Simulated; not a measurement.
# SrAs2Cu4, a composed functional: a self-consistent calculation at fixed positions

Program: an electronic-structure code (development build), plane waves with its own PAW datasets. The cell matches entry 1521016 of the Crystallography Open Database, at 1.014 times its volume per atom.

## Input

Lengths are in Å, energies in eV and positions fractional. Keys for the starting density, mixing and convergence are left out.

```yaml
crystal:
  lattice:
    - [2.111423, 3.657086, 0.0]
    - [-2.111423, 3.657086, 0.0]
    - [0.0, -2.438058, 7.854241]
  atoms:
    - { symbol: Sr, position: [0.0, 0.0, 0.0] }
    - { symbol: As, position: [0.2474, 0.2474, 0.7422] }
    - { symbol: As, position: [0.7526, 0.7526, 0.2578] }
    - { symbol: Cu, position: [0.1434, 0.1434, 0.4302] }
    - { symbol: Cu, position: [0.8566, 0.8566, 0.5698] }
    - { symbol: Cu, position: [0.4385, 0.4385, 0.3155] }
    - { symbol: Cu, position: [0.5615, 0.5615, 0.6845] }
kpoints:
  mp_grid: { grid: [3, 3, 2], shift: [0, 0, 0] }
magnetization:
  spin_polarized: false
scf:
  occupations: { method: cold, width: 0.0119 }
hamiltonian:
  pseudopotentials: { kind: paw }
  xc:
    exchange: hjs_pbesol
    correlation: pbesol
    exx: { coeff: 0.178, omega: 0.186 }
basis:
  ecutwfc: 420
```

## Result

The hybrid ran on the mesh above. Its free energy and density were then corrected to a 5×5×3 mesh, by adding the change that a PBEsol run showed between the two meshes.

- Free energy: -39534.2277 eV per cell, -5647.7468 eV per atom (its zero depends on the PAW datasets)
- Valence electrons: 116
- k-points at the start of the run: 8
- Spin: not polarised

Electrons near each atom are the smooth valence density's integral over a sphere (radii in Å: Sr 1.40, As 1.40, Cu 1.40). The spheres may overlap, only waves up to 11 Å⁻¹ are summed, and the values aren't ionic charges.

| Atom | Electrons |
|---|---|
| Sr 1 | 8.06 |
| As 2 | 14.23 |
| As 3 | 14.23 |
| Cu 4 | 18.66 |
| Cu 5 | 18.66 |
| Cu 6 | 18.71 |
| Cu 7 | 18.71 |

Long-wave Fourier components of the smooth valence density, as its integral over the cell times exp(-iG·r), in electrons:

| h k l | d, Å | Re | Im |
|---|---|---|---|
| 0 0 1 | 7.854 | -40.2 | 0.00 |
| 0 0 2 | 3.927 | -18.6 | 0.00 |
| 0 1 0 | 3.614 | -3.64 | 0.00 |
| 1 1 -1 | 3.614 | -3.65 | 0.00 |
| 1 0 0 | 3.614 | -3.64 | 0.00 |
| 0 1 -1 | 3.493 | -1.51 | 0.00 |
| 1 1 0 | 3.493 | -1.52 | 0.00 |
| 1 0 -1 | 3.493 | -1.51 | 0.00 |
| 0 1 1 | 3.107 | -0.44 | 0.00 |
| 1 0 1 | 3.107 | -0.44 | 0.00 |
| 1 1 -2 | 3.107 | -0.46 | 0.00 |
| 0 1 -2 | 2.889 | 10.2 | 0.00 |
| 1 1 1 | 2.889 | 10.2 | 0.00 |
| 1 0 -2 | 2.889 | 10.2 | 0.00 |

This state isn't known to be the ground state.
